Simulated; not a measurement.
# Nd2Ti2S2O5, PBE: a self-consistent calculation at fixed positions

Program: an electronic-structure code (development build), plane waves with its own PAW datasets. The cell is strained, with displaced atoms. It was generated, and needn't be a real material.

## Input

Lengths are in Å, energies in eV and positions fractional. Keys for the starting density, mixing and convergence are left out.

```yaml
crystal:
  lattice:
    - [-0.052372, 3.807493, 0.055333]
    - [3.974459, -0.052372, 0.063086]
    - [1.772032, 1.711776, -11.67963]
  atoms:
    - { symbol: Nd, position: [0.337872, 0.33421, 0.330554] }
    - { symbol: Nd, position: [0.673953, 0.675656, 0.664904] }
    - { symbol: Ti, position: [0.063272, 0.072903, 0.842834] }
    - { symbol: Ti, position: [0.910822, 0.922195, 0.154561] }
    - { symbol: S, position: [0.208228, 0.201043, 0.592913] }
    - { symbol: S, position: [0.804088, 0.797251, 0.408158] }
    - { symbol: O, position: [0.602145, 0.090735, 0.803367] }
    - { symbol: O, position: [0.107203, 0.600074, 0.807078] }
    - { symbol: O, position: [0.381541, 0.913521, 0.195693] }
    - { symbol: O, position: [0.905806, 0.405995, 0.19091] }
    - { symbol: O, position: [0.997642, 0.003671, 0.003423] }
kpoints:
  mp_grid: { grid: [5, 5, 2], shift: [0.0, 0.5, 0.0] }
magnetization:
  spin_polarized: false
scf:
  occupations: { method: fermi_dirac }
  lower_state_search: "off"
hamiltonian:
  pseudopotentials: { kind: paw }
  xc: pbe
basis:
  ecutwfc: 420
```

## Result

- Free energy: -24318.2015 eV per cell, -2210.7456 eV per atom (its zero depends on the PAW datasets)
- Energy extrapolated to zero smearing: -24317.5862 eV per cell
- Valence electrons: 94
- k-points at the start of the run: 26
- Spin: not polarised

Electrons near each atom are the smooth valence density's integral over a sphere (radii in Å: Nd 1.40, Ti 1.40, S 1.32, O 0.95). The spheres may overlap, only waves up to 11 Å⁻¹ are summed, and the values aren't ionic charges.

| Atom | Electrons |
|---|---|
| Nd 1 | 11.49 |
| Nd 2 | 11.49 |
| Ti 3 | 11.63 |
| Ti 4 | 11.84 |
| S 5 | 5.39 |
| S 6 | 5.39 |
| O 7 | 5.72 |
| O 8 | 5.67 |
| O 9 | 5.72 |
| O 10 | 5.68 |
| O 11 | 5.72 |

Long-wave Fourier components of the smooth valence density, as the integral over the cell of the density times exp(-iG·r), in electrons:

| h k l | d, Å | Re | Im |
|---|---|---|---|
| 0 0 1 | 11.731 | 4.20 | -0.15 |
| 0 0 2 | 5.865 | -26.3 | -0.89 |
| 0 1 0 | 3.937 | 14.6 | 0.45 |
| 0 0 3 | 3.910 | -10.8 | -0.29 |
| 0 1 1 | 3.895 | 12.5 | 0.29 |
| 1 0 0 | 3.774 | 14.1 | 0.77 |
| 1 0 1 | 3.739 | 12.9 | 0.60 |
| 0 1 -1 | 3.589 | 17.6 | -0.79 |
| 0 1 2 | 3.496 | 15.5 | -0.32 |
| 1 0 -1 | 3.462 | 17.6 | -0.03 |
| 1 0 2 | 3.383 | 16.2 | 0.24 |
| 0 1 -2 | 3.081 | -7.86 | 0.49 |
| 1 0 -2 | 2.999 | -7.56 | 0.70 |
| 0 1 3 | 2.984 | -7.55 | -0.92 |

This state isn't known to be the ground state. Spin polarisation was switched off, and a magnetic state may lie much lower.
